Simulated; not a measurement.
# TiSbNi, a composed functional: a self-consistent calculation at fixed positions

Program: an electronic-structure code (development build), plane waves with its own PAW datasets. The cell matches entry 1538125 of the Crystallography Open Database, at 0.984 times its volume per atom.

## Input

Lengths are in Å, energies in eV and positions fractional. Keys for the starting density, mixing and convergence are left out.

```yaml
crystal:
  lattice:
    - [0.0, 2.919926, 2.919926]
    - [2.919926, 0.0, 2.919926]
    - [2.919926, 2.919926, 0.0]
  atoms:
    - { symbol: Ti, position: [0.25, 0.25, 0.25] }
    - { symbol: Sb, position: [0.5, 0.5, 0.5] }
    - { symbol: Ni, position: [0.0, 0.0, 0.0] }
kpoints:
  mp_grid: { grid: [3, 3, 3], shift: [0, 0, 0] }
magnetization:
  spin_polarized: false
scf:
  occupations: { method: fermi_dirac }
hamiltonian:
  pseudopotentials: { kind: paw }
  xc:
    exchange: hjs_pbesol
    correlation: pbesol
    exx: { coeff: 0.299, omega: 0.256 }
basis:
  ecutwfc: 420
```

## Result

The hybrid ran on the mesh above. Its free energy and density were then corrected to a 5×5×5 mesh, by adding the change that a PBEsol run showed between the two meshes.

- Free energy: -14734.3471 eV per cell, -4911.4490 eV per atom (its zero depends on the PAW datasets)
- Valence electrons: 45
- k-points at the start of the run: 4
- Spin: not polarised

Electrons near each atom are the smooth valence density's integral over a sphere (radii in Å: Ti 1.40, Sb 1.40, Ni 1.38). The spheres may overlap, only waves up to 11 Å⁻¹ are summed, and the values aren't ionic charges.

| Atom | Electrons |
|---|---|
| Ti 1 | 11.46 |
| Sb 2 | 13.60 |
| Ni 3 | 17.83 |

Long-wave Fourier components of the smooth valence density, as its integral over the cell times exp(-iG·r), in electrons:

| h k l | d, Å | Re | Im |
|---|---|---|---|
| 0 0 1 | 3.372 | 4.68 | -7.90 |
| 0 1 0 | 3.372 | 4.68 | -7.90 |
| 1 0 0 | 3.372 | 4.68 | -7.90 |
| 1 1 1 | 3.372 | 4.68 | 7.90 |
| 0 1 1 | 2.920 | 15.1 | 0.00 |
| 1 0 1 | 2.920 | 15.1 | 0.00 |
| 1 1 0 | 2.920 | 15.1 | 0.00 |
| 0 1 -1 | 2.065 | 21.9 | 0.00 |
| 1 0 -1 | 2.065 | 21.9 | 0.00 |
| 1 1 2 | 2.065 | 21.9 | 0.00 |
| 1 2 1 | 2.065 | 21.9 | 0.00 |
| 1 -1 0 | 2.065 | 21.9 | 0.00 |
| 2 1 1 | 2.065 | 21.9 | 0.00 |
| 0 1 2 | 1.761 | 4.46 | 3.92 |

This state isn't known to be the ground state.
